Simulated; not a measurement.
# Pt2O4, PBE0: a self-consistent calculation at fixed positions

Program: an electronic-structure code (development build), plane waves with its own PAW datasets. The cell is strained, with displaced atoms. It was generated, and needn't be a real material.

## Input

Lengths are in Å, energies in eV and positions fractional. Keys for the starting density, mixing and convergence are left out.

```yaml
crystal:
  lattice:
    - [4.484327, -0.042808, -0.018895]
    - [-0.04333, 4.614666, -0.005679]
    - [-0.013215, -0.003924, 3.132633]
  atoms:
    - { symbol: Pt, position: [0.991081, 0.026165, 0.091547] }
    - { symbol: Pt, position: [0.487274, 0.476233, 0.472713] }
    - { symbol: O, position: [0.266749, 0.364348, 0.977786] }
    - { symbol: O, position: [0.76519, 0.677065, 0.033437] }
    - { symbol: O, position: [0.73817, 0.194207, 0.455433] }
    - { symbol: O, position: [0.226783, 0.817521, 0.389997] }
kpoints:
  mp_grid: { grid: [3, 3, 4], shift: [0, 0, 0] }
magnetization:
  spin_polarized: false
scf:
  occupations: { method: fermi_dirac }
hamiltonian:
  pseudopotentials: { kind: paw }
  xc: pbe0
basis:
  ecutwfc: 420
```

## Result

The hybrid ran on the mesh above. Its free energy and density were then corrected to a 4×4×6 mesh, by adding the change that a PBE run showed between the two meshes.

- Free energy: -27301.0783 eV per cell, -4550.1797 eV per atom (its zero depends on the PAW datasets)
- Valence electrons: 60
- k-points at the start of the run: 19
- Spin: not polarised

Electrons near each atom are the smooth valence density's integral over a sphere (radii in Å: Pt 1.40, O 0.95). The spheres may overlap, only waves up to 11 Å⁻¹ are summed, and the values aren't ionic charges.

| Atom | Electrons |
|---|---|
| Pt 1 | 18.07 |
| Pt 2 | 17.93 |
| O 3 | 5.84 |
| O 4 | 5.71 |
| O 5 | 6.02 |
| O 6 | 5.93 |

Long-wave Fourier components of the smooth valence density, as the integral over the cell of the density times exp(-iG·r), in electrons:

| h k l | d, Å | Re | Im |
|---|---|---|---|
| 0 1 0 | 4.614 | -1.83 | -3.66 |
| 1 0 0 | 4.484 | 0.36 | -0.29 |
| 1 -1 0 | 3.246 | 21.6 | 0.68 |
| 1 1 0 | 3.186 | 23.0 | 3.65 |
| 0 0 1 | 3.132 | -0.67 | -12.4 |
| 0 1 -1 | 2.595 | 8.18 | 6.23 |
| 0 1 1 | 2.589 | 10.9 | -3.30 |
| 1 0 -1 | 2.578 | 16.4 | 4.08 |
| 1 0 1 | 2.558 | 16.3 | -3.44 |
| 0 2 0 | 2.307 | 7.57 | 0.79 |
| 1 -1 -1 | 2.259 | 10.8 | 5.56 |
| 1 -1 1 | 2.249 | 9.11 | -0.05 |
| 1 1 -1 | 2.242 | -11.1 | 6.35 |
| 2 0 0 | 2.242 | 1.79 | 1.97 |

This state isn't known to be the ground state.
